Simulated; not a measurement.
# AgCl, PBE: a self-consistent calculation at fixed positions

Program: an electronic-structure code (development build), plane waves with its own PAW datasets. The cell is strained, with displaced atoms. It was generated, and needn't be a real material.

## Input

Lengths are in Å, energies in eV and positions fractional. Keys for the starting density, mixing and convergence are left out.

```yaml
crystal:
  lattice:
    - [-0.024373, 2.682502, 2.622438]
    - [2.76858, -0.020199, 2.618264]
    - [2.836511, 2.746259, -0.08813]
  atoms:
    - { symbol: Ag, position: [0.086156, 0.975055, 0.040153] }
    - { symbol: Cl, position: [0.43223, 0.507083, 0.47766] }
kpoints:
  mp_grid: { grid: [6, 6, 6], shift: [0.5, 0.5, 0.5] }
magnetization:
  spin_polarized: false
scf:
  occupations: { method: fermi_dirac }
  lower_state_search: "off"
hamiltonian:
  pseudopotentials: { kind: paw }
  xc: pbe
basis:
  ecutwfc: 420
```

## Result

- Free energy: -8670.2461 eV per cell, -4335.1231 eV per atom (its zero depends on the PAW datasets)
- Energy extrapolated to zero smearing: -8670.2461 eV per cell
- Valence electrons: 26
- k-points at the start of the run: 108
- Spin: not polarised

Electrons near each atom are the smooth valence density's integral over a sphere (radii in Å: Ag 1.40, Cl 1.28). The spheres may overlap, only waves up to 11 Å⁻¹ are summed, and the values aren't ionic charges.

| Atom | Electrons |
|---|---|
| Ag 1 | 18.17 |
| Cl 2 | 6.41 |

Long-wave Fourier components of the smooth valence density, as its integral over the cell times exp(-iG·r), in electrons:

| h k l | d, Å | Re | Im |
|---|---|---|---|
| 0 0 1 | 3.240 | 9.04 | -3.89 |
| 1 0 0 | 3.140 | 7.78 | -8.30 |
| 0 1 0 | 3.137 | 9.16 | 2.22 |
| 1 1 1 | 3.102 | 7.22 | -9.55 |
| 0 1 1 | 2.813 | 15.1 | -0.85 |
| 1 0 1 | 2.723 | 10.8 | -6.83 |
| 1 1 0 | 2.662 | 13.4 | -3.27 |
| 1 1 2 | 1.972 | 6.25 | -5.63 |
| 1 0 -1 | 1.967 | 9.14 | -1.99 |
| 1 -1 0 | 1.942 | 7.32 | -4.66 |
| 0 1 -1 | 1.934 | 8.63 | 3.00 |
| 1 2 1 | 1.902 | 7.97 | -3.10 |
| 2 1 1 | 1.875 | 3.56 | -6.24 |
| 0 1 2 | 1.711 | 5.55 | -2.41 |

This state isn't known to be the ground state.
